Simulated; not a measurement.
# Cl8Pd2Ag4, PBE: a self-consistent calculation at fixed positions

Program: an electronic-structure code (development build), plane waves with its own PAW datasets. The cell is strained, with displaced atoms. It was generated, and needn't be a real material.

## Input

Lengths are in Å, energies in eV and positions fractional. Keys for the starting density, mixing and convergence are left out.

```yaml
crystal:
  lattice:
    - [4.871736, 3.973583, -0.054749]
    - [4.877509, -3.980816, -0.056586]
    - [0.089152, -0.001844, -7.780197]
  atoms:
    - { symbol: Cl, position: [0.776059, 0.776993, 0.004839] }
    - { symbol: Cl, position: [0.735372, 0.728602, 0.500043] }
    - { symbol: Cl, position: [0.215184, 0.22296, 0.995561] }
    - { symbol: Cl, position: [0.270036, 0.268931, 0.505267] }
    - { symbol: Pd, position: [0.002695, 0.999991, 0.001209] }
    - { symbol: Pd, position: [0.490486, 0.503722, 0.502988] }
    - { symbol: Ag, position: [0.974819, 0.51407, 0.753843] }
    - { symbol: Ag, position: [0.5187, 0.982826, 0.252705] }
    - { symbol: Ag, position: [0.024065, 0.481408, 0.246972] }
    - { symbol: Ag, position: [0.483766, 0.022661, 0.748005] }
    - { symbol: Cl, position: [0.813856, 0.194615, 0.788393] }
    - { symbol: Cl, position: [0.689796, 0.314492, 0.288795] }
    - { symbol: Cl, position: [0.189146, 0.802086, 0.212403] }
    - { symbol: Cl, position: [0.309561, 0.685859, 0.710266] }
kpoints:
  mp_grid: { grid: [3, 3, 3], shift: [0.5, 0.0, 0.5] }
magnetization:
  spin_polarized: false
scf:
  occupations: { method: fermi_dirac }
  lower_state_search: "off"
hamiltonian:
  pseudopotentials: { kind: paw }
  xc: pbe
basis:
  ecutwfc: 420
```

## Result

- Free energy: -52949.0958 eV per cell, -3782.0783 eV per atom (its zero depends on the PAW datasets)
- Energy extrapolated to zero smearing: -52949.0943 eV per cell
- Valence electrons: 168
- k-points at the start of the run: 14
- Spin: not polarised

Electrons near each atom are the smooth valence density's integral over a sphere (radii in Å: Cl 1.28, Pd 1.40, Ag 1.40). The spheres may overlap, only waves up to 11 Å⁻¹ are summed, and the values aren't ionic charges.

| Atom | Electrons |
|---|---|
| Cl 1 | 6.35 |
| Cl 2 | 6.28 |
| Cl 3 | 6.41 |
| Cl 4 | 6.32 |
| Pd 5 | 17.81 |
| Pd 6 | 17.67 |
| Ag 7 | 17.99 |
| Ag 8 | 17.93 |
| Ag 9 | 17.98 |
| Ag 10 | 17.94 |
| Cl 11 | 6.34 |
| Cl 12 | 6.31 |
| Cl 13 | 6.33 |
| Cl 14 | 6.37 |

Long-wave Fourier components of the smooth valence density, as its integral over the cell times exp(-iG·r), in electrons:

| h k l | d, Å | Re | Im |
|---|---|---|---|
| 0 0 1 | 7.779 | 0.14 | 0.36 |
| 0 1 0 | 6.167 | -0.32 | -0.65 |
| 1 0 0 | 6.158 | 0.96 | -0.79 |
| 1 1 0 | 4.874 | -33.0 | 0.37 |
| 0 1 1 | 4.868 | 35.2 | -0.81 |
| 1 0 1 | 4.862 | 35.2 | 0.38 |
| 0 1 -1 | 4.798 | 32.1 | 0.03 |
| 1 0 -1 | 4.795 | 36.8 | 1.06 |
| 1 1 1 | 4.173 | 1.50 | -1.09 |
| 1 1 -1 | 4.088 | -1.32 | -1.15 |
| 1 -1 0 | 3.977 | -25.0 | 1.09 |
| 0 0 2 | 3.889 | -29.4 | -0.79 |
| 1 -1 -1 | 3.542 | -2.50 | -1.22 |
| 1 -1 1 | 3.541 | 2.21 | -0.49 |

This state isn't known to be the ground state.
